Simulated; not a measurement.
# Ba4P4Cd2, PBE: a self-consistent calculation at fixed positions

Program: an electronic-structure code (development build), plane waves with its own PAW datasets. The cell is a known structure type with other elements put in, then strained and with its atoms displaced. It was generated, and needn't be a real material.

## Input

Lengths are in Å, energies in eV and positions fractional. Keys for the starting density, mixing and convergence are left out.

```yaml
crystal:
  lattice:
    - [0.036205, 0.035597, 6.988272]
    - [7.096201, -3.573388, 3.512504]
    - [6.996276, 3.44817, -3.438983]
  atoms:
    - { symbol: Ba, position: [0.285806, 0.076703, 0.660114] }
    - { symbol: Ba, position: [0.697204, 0.943558, 0.346034] }
    - { symbol: Ba, position: [0.213738, 0.654808, 0.07293] }
    - { symbol: Ba, position: [0.766325, 0.345497, 0.909927] }
    - { symbol: P, position: [0.307814, 0.80418, 0.420124] }
    - { symbol: P, position: [0.706192, 0.200702, 0.579941] }
    - { symbol: P, position: [0.180762, 0.416361, 0.811483] }
    - { symbol: P, position: [0.790802, 0.588543, 0.180397] }
    - { symbol: Cd, position: [0.255587, 0.500601, 0.514044] }
    - { symbol: Cd, position: [0.742319, 0.506161, 0.483612] }
kpoints:
  mp_grid: { grid: [4, 3, 3], shift: [0.5, 0.5, 0.0] }
magnetization:
  spin_polarized: false
scf:
  occupations: { method: fermi_dirac }
  lower_state_search: "off"
hamiltonian:
  pseudopotentials: { kind: paw }
  xc: pbe
basis:
  ecutwfc: 420
```

## Result

- Free energy: -43337.5276 eV per cell, -4333.7528 eV per atom (its zero depends on the PAW datasets)
- Energy extrapolated to zero smearing: -43337.5252 eV per cell
- Valence electrons: 100
- k-points at the start of the run: 18
- Spin: not polarised

Electrons near each atom are the smooth valence density's integral over a sphere (radii in Å: Ba 1.40, P 1.39, Cd 1.40). The spheres may overlap, only waves up to 11 Å⁻¹ are summed, and the values aren't ionic charges.

| Atom | Electrons |
|---|---|
| Ba 1 | 7.33 |
| Ba 2 | 7.32 |
| Ba 3 | 7.33 |
| Ba 4 | 7.35 |
| P 5 | 4.30 |
| P 6 | 4.32 |
| P 7 | 4.30 |
| P 8 | 4.28 |
| Cd 9 | 18.79 |
| Cd 10 | 18.85 |

Long-wave Fourier components of the smooth valence density, as its integral over the cell times exp(-iG·r), in electrons:

| h k l | d, Å | Re | Im |
|---|---|---|---|
| 0 1 1 | 7.045 | 35.5 | -0.37 |
| 0 1 0 | 6.355 | -35.5 | -0.02 |
| 1 1 0 | 6.287 | 2.28 | -0.17 |
| 0 0 1 | 6.264 | -35.1 | 0.68 |
| 1 0 -1 | 6.234 | -2.21 | -1.25 |
| 1 0 0 | 4.991 | -2.65 | 0.25 |
| 1 1 -1 | 4.939 | 1.41 | 0.20 |
| 1 2 0 | 4.083 | -8.89 | 0.04 |
| 1 -1 -1 | 4.083 | -7.49 | -1.07 |
| 1 1 1 | 4.063 | 5.35 | 0.70 |
| 1 0 -2 | 4.007 | 13.2 | 0.51 |
| 0 2 1 | 3.943 | -34.1 | 0.16 |
| 1 2 1 | 3.917 | 4.73 | -1.32 |
| 1 -1 -2 | 3.879 | -3.67 | 1.91 |

This state isn't known to be the ground state.
